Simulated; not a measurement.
# As4S6K2Sn3, PBE: a self-consistent calculation at fixed positions

Program: an electronic-structure code (development build), plane waves with its own PAW datasets. The system is an isolated atom, molecule or cluster in a periodic box.

## Input

Lengths are in Å, energies in eV and positions fractional. Keys for the starting density, mixing and convergence are left out.

```yaml
crystal:
  lattice:
    - [15.745117, 0.0, 0.0]
    - [0.0, 16.672239, 0.0]
    - [0.0, 0.0, 15.725595]
  atoms:
    - { symbol: As, position: [0.490103675, 0.491509633, 0.538033308] }
    - { symbol: S, position: [0.391571826, 0.581684743, 0.57789417] }
    - { symbol: S, position: [0.51702722, 0.437581643, 0.663487707] }
    - { symbol: S, position: [0.398690846, 0.397546708, 0.489581328] }
    - { symbol: K, position: [0.315607143, 0.411880788, 0.677024059] }
    - { symbol: As, position: [0.601393158, 0.298056627, 0.465157375] }
    - { symbol: S, position: [0.684392857, 0.389126224, 0.509111521] }
    - { symbol: K, position: [0.640657244, 0.556849655, 0.416366807] }
    - { symbol: Sn, position: [0.668138144, 0.397486406, 0.660119501] }
    - { symbol: As, position: [0.620820126, 0.615426792, 0.684001065] }
    - { symbol: S, position: [0.592709927, 0.673863504, 0.566148225] }
    - { symbol: Sn, position: [0.41813829, 0.380475693, 0.337763999] }
    - { symbol: As, position: [0.372170513, 0.606842368, 0.360691588] }
    - { symbol: S, position: [0.476164251, 0.523060799, 0.315998935] }
    - { symbol: Sn, position: [0.444983927, 0.701943373, 0.557967336] }
kpoints:
  mp_grid: { grid: [1, 1, 1], shift: [0.0, 0.0, 0.0] }
magnetization:
  spin_polarized: true
scf:
  occupations: { method: fermi_dirac }
hamiltonian:
  pseudopotentials: { kind: paw }
  xc: pbe
total_charge: 1
basis:
  ecutwfc: 420
```

## Result

- Free energy: -45980.1363 eV per cell, -3065.3424 eV per atom (its zero depends on the PAW datasets)
- Energy extrapolated to zero smearing: -45980.0071 eV per cell
- Valence electrons: 155
- k-points at the start of the run: 1
- Spin: collinear
- Total spin moment of the cell: about -1.0 μB

Electrons near each atom are the smooth valence density's integral over a sphere (radii in Å: As 1.40, S 1.32, K 1.40, Sn 1.40). The spheres may overlap, only waves up to 11 Å⁻¹ are summed, and the values aren't ionic charges. The spin moments are the program's own, from other spheres that don't overlap.

| Atom | Electrons | Spin moment, μB |
|---|---|---|
| As 1 | 14.23 | 0.00 |
| S 2 | 5.53 | 0.03 |
| S 3 | 5.39 | -0.04 |
| S 4 | 5.38 | -0.03 |
| K 5 | 7.78 | 0.00 |
| As 6 | 13.90 | -0.32 |
| S 7 | 5.49 | -0.07 |
| K 8 | 7.82 | 0.00 |
| Sn 9 | 12.19 | -0.01 |
| As 10 | 13.87 | -0.27 |
| S 11 | 5.47 | -0.04 |
| Sn 12 | 12.12 | 0.02 |
| As 13 | 13.72 | 0.42 |
| S 14 | 5.30 | 0.05 |
| Sn 15 | 12.41 | -0.01 |

Long-wave Fourier components of the smooth valence density, as its integral over the cell times exp(-iG·r), in electrons:

| h k l | d, Å | Re | Im |
|---|---|---|---|
| 0 1 0 | 16.672 | -110 | -2.32 |
| 1 0 0 | 15.745 | -116 | 8.03 |
| 0 0 1 | 15.726 | -110 | 15.1 |
| 1 1 0 | 11.447 | 90.6 | -5.44 |
| 1 -1 0 | 11.447 | 71.7 | -0.64 |
| 0 1 1 | 11.440 | 69.2 | -8.85 |
| 0 1 -1 | 11.440 | 80.6 | 12.8 |
| 1 0 1 | 11.127 | 63.2 | -13.9 |
| 1 0 -1 | 11.127 | 104 | -0.30 |
| 1 1 1 | 9.255 | -43.3 | 4.55 |
| 1 1 -1 | 9.255 | -92.3 | 3.94 |
| 1 -1 1 | 9.255 | -38.3 | 9.30 |
| 1 -1 -1 | 9.255 | -51.5 | -7.23 |
| 0 2 0 | 8.336 | 22.1 | 5.04 |

This state isn't known to be the ground state.
